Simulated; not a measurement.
# O4AsBAl, a composed functional: a self-consistent calculation at fixed positions

Program: an electronic-structure code (development build), plane waves with its own PAW datasets. The cell is a crystal's, with a point defect. It was generated, and needn't be a real material.

## Input

Lengths are in Å, energies in eV and positions fractional. Keys for the starting density, mixing and convergence are left out.

```yaml
crystal:
  lattice:
    - [-0.030068, 4.833747, -0.05868]
    - [4.753418, -0.030068, 0.005615]
    - [2.357391, 2.446607, -3.752203]
  atoms:
    - { symbol: O, position: [0.385406, 0.282092, 0.746131] }
    - { symbol: O, position: [0.701609, 0.144929, 0.265467] }
    - { symbol: O, position: [0.867092, 0.97473, 0.735855] }
    - { symbol: O, position: [0.028741, 0.616369, 0.254546] }
    - { symbol: As, position: [0.001759, 0.999739, 0.990334] }
    - { symbol: B, position: [0.749307, 0.22507, 0.511571] }
    - { symbol: Al, position: [0.24238, 0.807322, 0.392248] }
kpoints:
  mp_grid: { grid: [5, 5, 5], shift: [0.0, 0.0, 0.5] }
magnetization:
  spin_polarized: false
scf:
  occupations: { method: cold, width: 0.0347 }
  lower_state_search: "off"
hamiltonian:
  pseudopotentials: { kind: paw }
  xc:
    exchange: { pbe: { weight: 1.0, kappa: 0.962, mu: 0.21 } }
    correlation: lyp
basis:
  ecutwfc: 420
```

## Result

- Free energy: -7813.8289 eV per cell, -1116.2613 eV per atom (its zero depends on the PAW datasets)
- Energy extrapolated to zero smearing: -7813.8290 eV per cell
- Valence electrons: 45
- k-points at the start of the run: 63
- Spin: not polarised

Electrons near each atom are the smooth valence density's integral over a sphere (radii in Å: O 0.95, As 1.40, B 1.15, Al 1.40). The spheres may overlap, only waves up to 11 Å⁻¹ are summed, and the values aren't ionic charges.

| Atom | Electrons |
|---|---|
| O 1 | 5.79 |
| O 2 | 5.77 |
| O 3 | 5.85 |
| O 4 | 5.85 |
| As 5 | 16.06 |
| B 6 | 3.44 |
| Al 7 | 2.18 |

Long-wave Fourier components of the smooth valence density, as its integral over the cell times exp(-iG·r), in electrons:

| h k l | d, Å | Re | Im |
|---|---|---|---|
| 1 0 1 | 4.100 | 14.1 | -4.89 |
| 0 1 0 | 4.011 | 15.4 | -5.38 |
| 1 0 0 | 4.010 | 14.5 | 4.81 |
| 0 1 1 | 4.003 | 14.5 | 6.25 |
| 0 0 1 | 3.725 | 7.67 | 0.12 |
| 1 -1 0 | 3.410 | 7.60 | -0.89 |
| 1 1 1 | 3.368 | 7.72 | -0.34 |
| 1 -1 1 | 2.539 | 9.01 | 13.5 |
| 1 1 2 | 2.517 | 9.58 | -11.8 |
| 1 -1 -1 | 2.492 | 10.5 | -14.1 |
| 1 1 0 | 2.479 | 9.63 | 12.9 |
| 2 0 1 | 2.416 | -1.50 | -0.15 |
| 0 2 1 | 2.377 | -0.79 | 1.68 |
| 1 0 2 | 2.231 | 5.60 | -1.80 |

This state isn't known to be the ground state.
